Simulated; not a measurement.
# Bi2K2F12, PBE: a self-consistent calculation at fixed positions

Program: an electronic-structure code (development build), plane waves with its own PAW datasets. The cell is disordered. It was generated, and needn't be a real material.

## Input

Lengths are in Å, energies in eV and positions fractional. Keys for the starting density, mixing and convergence are left out.

```yaml
crystal:
  lattice:
    - [7.354495, -0.650748, -0.260111]
    - [1.260711, 6.72302, 0.856006]
    - [-1.086699, -0.769417, 6.057001]
  atoms:
    - { symbol: Bi, position: [0.901073, 0.6821, 0.352509] }
    - { symbol: Bi, position: [0.765629, 0.145875, 0.33403] }
    - { symbol: K, position: [0.377127, 0.850373, 0.75792] }
    - { symbol: K, position: [0.924823, 0.40471, 0.856774] }
    - { symbol: F, position: [0.534014, 0.731256, 0.337529] }
    - { symbol: F, position: [0.333735, 0.264823, 0.965143] }
    - { symbol: F, position: [0.571047, 0.46108, 0.456509] }
    - { symbol: F, position: [0.203947, 0.47684, 0.564761] }
    - { symbol: F, position: [0.095691, 0.960152, 0.060189] }
    - { symbol: F, position: [0.45419, 0.407409, 0.742276] }
    - { symbol: F, position: [0.238016, 0.550062, 0.21691] }
    - { symbol: F, position: [0.9597, 0.914144, 0.700551] }
    - { symbol: F, position: [0.722612, 0.041414, 0.732948] }
    - { symbol: F, position: [0.591016, 0.202335, 0.932924] }
    - { symbol: F, position: [0.425766, 0.999666, 0.24415] }
    - { symbol: F, position: [0.201358, 0.189878, 0.233567] }
kpoints:
  mp_grid: { grid: [3, 3, 3], shift: [0.0, 0.5, 0.0] }
magnetization:
  spin_polarized: false
scf:
  occupations: { method: fermi_dirac }
  lower_state_search: "off"
hamiltonian:
  pseudopotentials: { kind: paw }
  xc: pbe
basis:
  ecutwfc: 420
```

## Result

- Free energy: -37547.8869 eV per cell, -2346.7429 eV per atom (its zero depends on the PAW datasets)
- Energy extrapolated to zero smearing: -37547.6228 eV per cell
- Valence electrons: 132
- k-points at the start of the run: 14
- Spin: not polarised

Electrons near each atom are the smooth valence density's integral over a sphere (radii in Å: Bi 1.40, K 1.40, F 0.96). The spheres may overlap, only waves up to 11 Å⁻¹ are summed, and the values aren't ionic charges.

| Atom | Electrons |
|---|---|
| Bi 1 | 12.41 |
| Bi 2 | 12.34 |
| K 3 | 7.77 |
| K 4 | 7.78 |
| F 5 | 6.47 |
| F 6 | 6.42 |
| F 7 | 6.48 |
| F 8 | 6.48 |
| F 9 | 6.47 |
| F 10 | 6.42 |
| F 11 | 6.46 |
| F 12 | 6.53 |
| F 13 | 6.52 |
| F 14 | 6.49 |
| F 15 | 6.44 |
| F 16 | 6.40 |

Long-wave Fourier components of the smooth valence density, as its integral over the cell times exp(-iG·r), in electrons:

| h k l | d, Å | Re | Im |
|---|---|---|---|
| 1 0 0 | 7.214 | -5.84 | 0.11 |
| 0 1 0 | 6.864 | 4.01 | -10.1 |
| 0 0 1 | 6.078 | -6.53 | -10.4 |
| 1 1 0 | 5.205 | 3.12 | 20.0 |
| 1 0 -1 | 5.175 | 1.40 | -11.0 |
| 1 -1 0 | 4.769 | -0.29 | 0.35 |
| 0 1 -1 | 4.582 | 6.41 | -14.7 |
| 0 1 1 | 4.519 | 18.1 | -16.4 |
| 1 1 -1 | 4.288 | 4.24 | -15.8 |
| 1 0 1 | 4.256 | -1.63 | -16.6 |
| 1 -1 -1 | 3.992 | -2.06 | -9.81 |
| 1 1 1 | 3.686 | -12.1 | 6.20 |
| 2 0 0 | 3.607 | 0.58 | 9.46 |
| 1 -1 1 | 3.551 | -4.41 | -11.8 |

This state isn't known to be the ground state.
